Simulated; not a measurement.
# TaB, a composed functional: a self-consistent calculation at fixed positions

Program: an electronic-structure code (development build), plane waves with its own PAW datasets. The cell is a known structure type with other elements put in, at an estimated volume. It was generated, and needn't be a real material.

## Input

Lengths are in Å, energies in eV and positions fractional. Keys for the starting density, mixing and convergence are left out.

```yaml
crystal:
  lattice:
    - [0.0, 2.239337, 2.239337]
    - [2.239337, 0.0, 2.239337]
    - [2.239337, 2.239337, 0.0]
  atoms:
    - { symbol: Ta, position: [0.0, 0.0, 0.0] }
    - { symbol: B, position: [0.5, 0.5, 0.5] }
kpoints:
  mp_grid: { grid: [4, 4, 4], shift: [0, 0, 0] }
magnetization:
  spin_polarized: false
scf:
  occupations: { method: fermi_dirac }
hamiltonian:
  pseudopotentials: { kind: paw }
  xc: { exchange: pbe, correlation: pbe, exx: { coeff: 0.421 } }
basis:
  ecutwfc: 420
```

## Result

The hybrid ran on the mesh above. Its free energy and density were then corrected to a 7×7×7 mesh, by adding the change that a PBE run showed between the two meshes.

- Free energy: -10086.8958 eV per cell, -5043.4479 eV per atom (its zero depends on the PAW datasets)
- Valence electrons: 16
- k-points at the start of the run: 8
- Spin: not polarised

Electrons near each atom are the smooth valence density's integral over a sphere (radii in Å: Ta 1.40, B 1.15). The spheres may overlap, only waves up to 11 Å⁻¹ are summed, and the values aren't ionic charges.

| Atom | Electrons |
|---|---|
| Ta 1 | 11.61 |
| B 2 | 3.42 |

Long-wave Fourier components of the smooth valence density, as the integral over the cell of the density times exp(-iG·r), in electrons:

| h k l | d, Å | Re | Im |
|---|---|---|---|
| 0 0 1 | 2.586 | 4.20 | 0.00 |
| 0 1 0 | 2.586 | 4.20 | 0.00 |
| 1 0 0 | 2.586 | 4.20 | 0.00 |
| 1 1 1 | 2.586 | 4.20 | 0.00 |
| 0 1 1 | 2.239 | 5.01 | 0.00 |
| 1 0 1 | 2.239 | 5.01 | 0.00 |
| 1 1 0 | 2.239 | 5.01 | 0.00 |
| 0 1 -1 | 1.583 | 1.98 | 0.00 |
| 1 0 -1 | 1.583 | 1.98 | 0.00 |
| 1 1 2 | 1.583 | 1.98 | 0.00 |
| 1 -1 0 | 1.583 | 1.98 | 0.00 |
| 1 2 1 | 1.583 | 1.98 | 0.00 |
| 2 1 1 | 1.583 | 1.98 | 0.00 |
| 0 1 2 | 1.350 | 1.06 | 0.00 |

This state isn't known to be the ground state.
